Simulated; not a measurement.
# Ir4Sm2, PBE: a self-consistent calculation at fixed positions

Program: an electronic-structure code (development build), plane waves with its own PAW datasets. The cell is a known structure type with other elements put in, then strained and with its atoms displaced. It was generated, and needn't be a real material.

## Input

Lengths are in Å, energies in eV and positions fractional. Keys for the starting density, mixing and convergence are left out.

```yaml
crystal:
  lattice:
    - [-0.031817, 3.773476, 3.812648]
    - [3.755834, -0.059514, 3.840345]
    - [3.706581, 3.75192, -0.01026]
  atoms:
    - { symbol: Ir, position: [0.615877, 0.620247, 0.627185] }
    - { symbol: Ir, position: [0.114378, 0.643076, 0.614632] }
    - { symbol: Ir, position: [0.618389, 0.631342, 0.121223] }
    - { symbol: Ir, position: [0.61149, 0.118363, 0.645517] }
    - { symbol: Sm, position: [0.999045, 0.991978, 0.027404] }
    - { symbol: Sm, position: [0.24488, 0.242613, 0.247759] }
kpoints:
  mp_grid: { grid: [4, 4, 4], shift: [0.5, 0.0, 0.5] }
magnetization:
  spin_polarized: false
scf:
  occupations: { method: fermi_dirac }
  lower_state_search: "off"
hamiltonian:
  pseudopotentials: { kind: paw }
  xc: pbe
basis:
  ecutwfc: 420
```

## Result

- Free energy: -64225.9025 eV per cell, -10704.3171 eV per atom (its zero depends on the PAW datasets)
- Energy extrapolated to zero smearing: -64225.2145 eV per cell
- Valence electrons: 100
- k-points at the start of the run: 32
- Spin: not polarised

Electrons near each atom are the smooth valence density's integral over a sphere (radii in Å: Ir 1.40, Sm 1.40). The spheres may overlap, only waves up to 11 Å⁻¹ are summed, and the values aren't ionic charges.

| Atom | Electrons |
|---|---|
| Ir 1 | 16.11 |
| Ir 2 | 16.11 |
| Ir 3 | 16.13 |
| Ir 4 | 16.10 |
| Sm 5 | 13.84 |
| Sm 6 | 13.83 |

Long-wave Fourier components of the smooth valence density, as its integral over the cell times exp(-iG·r), in electrons:

| h k l | d, Å | Re | Im |
|---|---|---|---|
| 0 1 0 | 4.429 | -4.78 | 9.00 |
| 1 0 0 | 4.387 | -7.57 | 5.84 |
| 0 0 1 | 4.352 | -5.86 | 5.72 |
| 1 1 1 | 4.337 | -8.33 | -7.98 |
| 1 1 0 | 3.832 | 0.13 | -0.30 |
| 1 0 1 | 3.792 | -2.52 | -2.36 |
| 0 1 1 | 3.746 | 0.80 | -1.95 |
| 0 1 -1 | 2.708 | 15.2 | -0.18 |
| 1 -1 0 | 2.694 | 15.4 | -1.49 |
| 1 2 1 | 2.685 | 15.1 | -1.67 |
| 2 1 1 | 2.682 | 15.1 | -0.49 |
| 1 0 -1 | 2.673 | 14.8 | 3.81 |
| 1 1 2 | 2.637 | 14.4 | -2.70 |
| 1 2 0 | 2.317 | 13.7 | 19.3 |

This state isn't known to be the ground state.
